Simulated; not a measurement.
# Pr2B4Ir6, PBE: a self-consistent calculation at fixed positions

Program: an electronic-structure code (development build), plane waves with its own PAW datasets. The cell is a slab in vacuum. It was generated, and needn't be a real material.

## Input

Lengths are in Å, energies in eV and positions fractional. Keys for the starting density, mixing and convergence are left out.

```yaml
crystal:
  lattice:
    - [3.050191, 0.0, 0.0]
    - [0.128772, 5.586225, 0.0]
    - [0.0, 0.0, 25.21837122]
  atoms:
    - { symbol: Pr, position: [0.929144, 0.548186, 0.46808816] }
    - { symbol: Pr, position: [0.864568, 0.015999, 0.66172874] }
    - { symbol: B, position: [0.964991, 0.069422, 0.40023383] }
    - { symbol: B, position: [0.894314, 0.528518, 0.59903666] }
    - { symbol: B, position: [0.00971, 0.578068, 0.33705587] }
    - { symbol: B, position: [0.923936, 0.041262, 0.5354531] }
    - { symbol: Ir, position: [0.441753, 0.043922, 0.46880782] }
    - { symbol: Ir, position: [0.367458, 0.50726, 0.66294413] }
    - { symbol: Ir, position: [0.477961, 0.320039, 0.37010036] }
    - { symbol: Ir, position: [0.39149, 0.79173, 0.56698927] }
    - { symbol: Ir, position: [0.478717, 0.816589, 0.37237412] }
    - { symbol: Ir, position: [0.415238, 0.287845, 0.56430427] }
kpoints:
  mp_grid: { grid: [6, 3, 1], shift: [0.0, 0.5, 0.0] }
magnetization:
  spin_polarized: false
scf:
  occupations: { method: fermi_dirac, width: 0.0195 }
  lower_state_search: "off"
hamiltonian:
  pseudopotentials: { kind: paw }
  xc: pbe
efield:
  axis: 3
  dipole_correction: true
  amplitude: -0.24
basis:
  ecutwfc: 420
```

## Result

- Free energy: -86105.6664 eV per cell, -7175.4722 eV per atom (its zero depends on the PAW datasets)
- Energy extrapolated to zero smearing: -86105.6434 eV per cell
- Valence electrons: 140
- k-points at the start of the run: 10
- Spin: not polarised

Electrons near each atom are the smooth valence density's integral over a sphere (radii in Å: Pr 1.40, B 1.15, Ir 1.40). The spheres may overlap, only waves up to 11 Å⁻¹ are summed, and the values aren't ionic charges.

| Atom | Electrons |
|---|---|
| Pr 1 | 10.53 |
| Pr 2 | 10.52 |
| B 3 | 3.11 |
| B 4 | 3.11 |
| B 5 | 2.70 |
| B 6 | 3.18 |
| Ir 7 | 16.13 |
| Ir 8 | 15.90 |
| Ir 9 | 16.08 |
| Ir 10 | 16.22 |
| Ir 11 | 16.14 |
| Ir 12 | 16.29 |

Long-wave Fourier components of the smooth valence density, as the integral over the cell of the density times exp(-iG·r), in electrons:

| h k l | d, Å | Re | Im |
|---|---|---|---|
| 0 0 1 | 25.218 | -108 | 6.72 |
| 0 0 2 | 12.609 | 37.3 | -4.57 |
| 0 0 3 | 8.406 | 20.2 | -2.39 |
| 0 0 4 | 6.305 | -33.0 | 2.06 |
| 0 1 0 | 5.586 | -0.23 | -1.36 |
| 0 1 1 | 5.454 | -3.04 | -3.33 |
| 0 1 -1 | 5.454 | -3.26 | 6.47 |
| 0 1 2 | 5.107 | 9.91 | 4.47 |
| 0 1 -2 | 5.107 | 9.36 | -8.45 |
| 0 0 5 | 5.044 | 11.3 | 9.36 |
| 0 1 3 | 4.653 | -13.2 | -2.11 |
| 0 1 -3 | 4.653 | -11.3 | 6.57 |
| 0 0 6 | 4.203 | 11.2 | -20.4 |
| 0 1 4 | 4.181 | 9.02 | -0.94 |

This state isn't known to be the ground state. Spin polarisation was switched off, and a magnetic state may lie much lower.
